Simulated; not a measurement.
# Ru2W2, r2SCAN: a self-consistent calculation at fixed positions

Program: an electronic-structure code (development build), plane waves with its own PAW datasets. The cell is a known structure type with other elements put in, then strained and with its atoms displaced. It was generated, and needn't be a real material.

## Input

Lengths are in Å, energies in eV and positions fractional. Keys for the starting density, mixing and convergence are left out.

```yaml
crystal:
  lattice:
    - [4.364705, 0.064681, 0.020856]
    - [0.040098, 2.816393, 0.01615]
    - [0.022538, 0.028151, 4.792865]
  atoms:
    - { symbol: Ru, position: [0.232002, 0.426476, 0.672877] }
    - { symbol: Ru, position: [0.808554, 0.339476, 0.38752] }
    - { symbol: W, position: [0.312185, 0.98907, 0.220501] }
    - { symbol: W, position: [0.788801, 0.9118, 0.844035] }
kpoints:
  mp_grid: { grid: [4, 6, 4], shift: [0.5, 0.0, 0.5] }
magnetization:
  spin_polarized: false
scf:
  occupations: { method: fermi_dirac, width: 0.0101 }
  lower_state_search: "off"
hamiltonian:
  pseudopotentials: { kind: paw }
  xc: r2scan
basis:
  ecutwfc: 500
```

## Result

- Free energy: -32573.9957 eV per cell, -8143.4989 eV per atom (its zero depends on the PAW datasets)
- Energy extrapolated to zero smearing: -32573.9952 eV per cell
- Valence electrons: 60
- k-points at the start of the run: 48
- Spin: not polarised

Electrons near each atom are the smooth valence density's integral over a sphere (radii in Å: Ru 1.40, W 1.40). The spheres may overlap, only waves up to 11 Å⁻¹ are summed, and the values aren't ionic charges.

| Atom | Electrons |
|---|---|
| Ru 1 | 15.76 |
| Ru 2 | 15.76 |
| W 3 | 12.72 |
| W 4 | 12.74 |

Long-wave Fourier components of the smooth valence density, as its integral over the cell times exp(-iG·r), in electrons:

| h k l | d, Å | Re | Im |
|---|---|---|---|
| 0 0 1 | 4.793 | -7.99 | 1.44 |
| 1 0 0 | 4.363 | 4.49 | -0.30 |
| 1 0 1 | 3.241 | -1.21 | 3.64 |
| 1 0 -1 | 3.212 | -4.49 | -2.81 |
| 0 1 0 | 2.815 | -0.37 | -7.78 |
| 0 1 1 | 2.440 | 6.70 | 3.28 |
| 0 1 -1 | 2.416 | 13.1 | 13.1 |
| 1 1 0 | 2.397 | -2.97 | 0.31 |
| 0 0 2 | 2.396 | -10.2 | 4.27 |
| 1 -1 0 | 2.335 | -3.27 | 4.46 |
| 2 0 0 | 2.182 | -18.6 | 8.27 |
| 1 1 1 | 2.157 | -18.2 | -2.36 |
| 1 1 -1 | 2.132 | 13.4 | 8.24 |
| 1 0 2 | 2.109 | -15.1 | 9.74 |

This state isn't known to be the ground state.
